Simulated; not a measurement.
# Fe, r2SCAN +U with spin-orbit coupling: a self-consistent calculation at fixed positions

Program: an electronic-structure code (development build), plane waves with its own PAW datasets. The cell is a known structure type with other elements put in, then strained and with its atoms displaced. It was generated, and needn't be a real material.

## Input

Lengths are in Å, energies in eV and positions fractional. Keys for the starting density, mixing and convergence are left out.

```yaml
crystal:
  lattice:
    - [-0.031853, 1.684634, 1.736607]
    - [1.781729, -0.068608, 1.773362]
    - [1.815097, 1.754757, -0.101976]
  atoms:
    - { symbol: Fe, position: [0.99126, 0.99489, 0.964094], spin: 4, spin_axis: [-0.36475, 0.48111, 0.79717] }
kpoints:
  mp_grid: { grid: [9, 8, 8], shift: [0.0, 0.5, 0.5] }
magnetization:
  noncollinear: true
  spin_orbit: true
scf:
  occupations: { method: fermi_dirac }
hamiltonian:
  pseudopotentials: { kind: paw_fr }
  xc: r2scan
  hubbard:
    projectors: all-electron-ortho-atomic
    sites: [{ species: Fe, l: d, u_eff: 4.19 }]
basis:
  ecutwfc: 500
```

## Result

- Free energy: -4482.1940 eV per cell, -4482.1940 eV per atom (its zero depends on the PAW datasets)
- Energy extrapolated to zero smearing: -4482.1858 eV per cell
- Valence electrons: 16
- k-points at the start of the run: 288
- Spin: spinor wavefunctions
- Total spin moment of the cell: about (-1.0, 1.4, 2.3) μB

Electrons near each atom are the smooth valence density's integral over a sphere (radii in Å: Fe 1.40). The spheres may overlap, only waves up to 11 Å⁻¹ are summed, and the values aren't ionic charges. The spin moments are the program's own, under a smooth weight round each atom that overlaps its neighbours', so an atom can show some of a neighbour's spin and they needn't add up to the total.

| Atom | Electrons | Spin moment (x, y, z), μB |
|---|---|---|
| Fe 1 | 16.02 | -1.03, 1.35, 2.24 |

Eigenvalues of the Hubbard occupation matrices (spin and orbital together):

- Fe 1 3d: 0.11 0.12 0.14 0.68 0.81 0.97 0.97 0.98 0.99 0.99

Long-wave Fourier components of the smooth valence density, as its integral over the cell times exp(-iG·r), in electrons:

| h k l | d, Å | Re | Im |
|---|---|---|---|
| 0 0 1 | 2.146 | 8.76 | 2.01 |
| 0 1 0 | 2.096 | 8.78 | 0.28 |
| 1 0 0 | 2.035 | 8.54 | 0.47 |
| 1 1 1 | 1.989 | 7.95 | 2.57 |
| 0 1 1 | 1.813 | 7.35 | 1.94 |
| 1 1 0 | 1.801 | 7.52 | 0.66 |
| 1 0 1 | 1.750 | 7.01 | 2.02 |
| 0 1 -1 | 1.307 | 4.64 | -0.91 |
| 1 0 -1 | 1.302 | 4.63 | -0.80 |
| 1 -1 0 | 1.260 | 4.46 | 0.10 |
| 1 1 2 | 1.258 | 3.77 | 2.25 |
| 1 2 1 | 1.256 | 4.16 | 1.49 |
| 2 1 1 | 1.209 | 3.94 | 1.52 |
| 1 1 -1 | 1.119 | 3.35 | -0.47 |

This state isn't known to be the ground state.
